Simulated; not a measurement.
# Ba2H2I2, PBE: a self-consistent calculation at fixed positions

Program: an electronic-structure code (development build), plane waves with its own PAW datasets. The cell matches entry 9009160 of the Crystallography Open Database, at 1.035 times its volume per atom.

## Input

Lengths are in Å, energies in eV and positions fractional. Keys for the starting density, mixing and convergence are left out.

```yaml
crystal:
  lattice:
    - [4.883314, 0.0, 0.0]
    - [0.0, 4.883314, 0.0]
    - [0.0, 0.0, 7.957131]
  atoms:
    - { symbol: Ba, position: [0.0, 0.5, 0.19] }
    - { symbol: Ba, position: [0.5, 0.0, 0.81] }
    - { symbol: H, position: [0.0, 0.0, 0.0] }
    - { symbol: H, position: [0.5, 0.5, 0.0] }
    - { symbol: I, position: [0.0, 0.5, 0.68] }
    - { symbol: I, position: [0.5, 0.0, 0.32] }
kpoints:
  mp_grid: { grid: [4, 4, 3], shift: [0.0, 0.0, 0.0] }
magnetization:
  spin_polarized: false
scf:
  occupations: { method: fermi_dirac }
  lower_state_search: "off"
hamiltonian:
  pseudopotentials: { kind: paw }
  xc: pbe
basis:
  ecutwfc: 420
```

## Result

- Free energy: -26963.8451 eV per cell, -4493.9742 eV per atom (its zero depends on the PAW datasets)
- Energy extrapolated to zero smearing: -26963.8451 eV per cell
- Valence electrons: 56
- k-points at the start of the run: 12
- Spin: not polarised

Electrons near each atom are the smooth valence density's integral over a sphere (radii in Å: Ba 1.40, H 0.66, I 1.40). The spheres may overlap, only waves up to 11 Å⁻¹ are summed, and the values aren't ionic charges.

| Atom | Electrons |
|---|---|
| Ba 1 | 7.30 |
| Ba 2 | 7.30 |
| H 3 | 0.61 |
| H 4 | 0.61 |
| I 5 | 15.14 |
| I 6 | 15.14 |

Long-wave Fourier components of the smooth valence density, as its integral over the cell times exp(-iG·r), in electrons:

| h k l | d, Å | Re | Im |
|---|---|---|---|
| 0 0 1 | 7.957 | -5.16 | 0.00 |
| 0 1 1 | 4.162 | 0.00 | -13.1 |
| 0 1 -1 | 4.162 | 0.00 | 13.1 |
| 1 0 1 | 4.162 | 0.00 | 13.1 |
| 1 0 -1 | 4.162 | 0.00 | -13.1 |
| 0 0 2 | 3.979 | -21.3 | 0.00 |
| 1 1 0 | 3.453 | -29.4 | 0.00 |
| 1 -1 0 | 3.453 | -29.4 | 0.00 |
| 1 1 1 | 3.168 | 7.99 | 0.00 |
| 1 1 -1 | 3.168 | 7.99 | 0.00 |
| 1 -1 1 | 3.168 | 7.99 | 0.00 |
| 1 -1 -1 | 3.168 | 7.99 | 0.00 |
| 0 1 2 | 3.084 | 0.00 | 20.9 |
| 0 1 -2 | 3.084 | 0.00 | -20.9 |

This state isn't known to be the ground state.
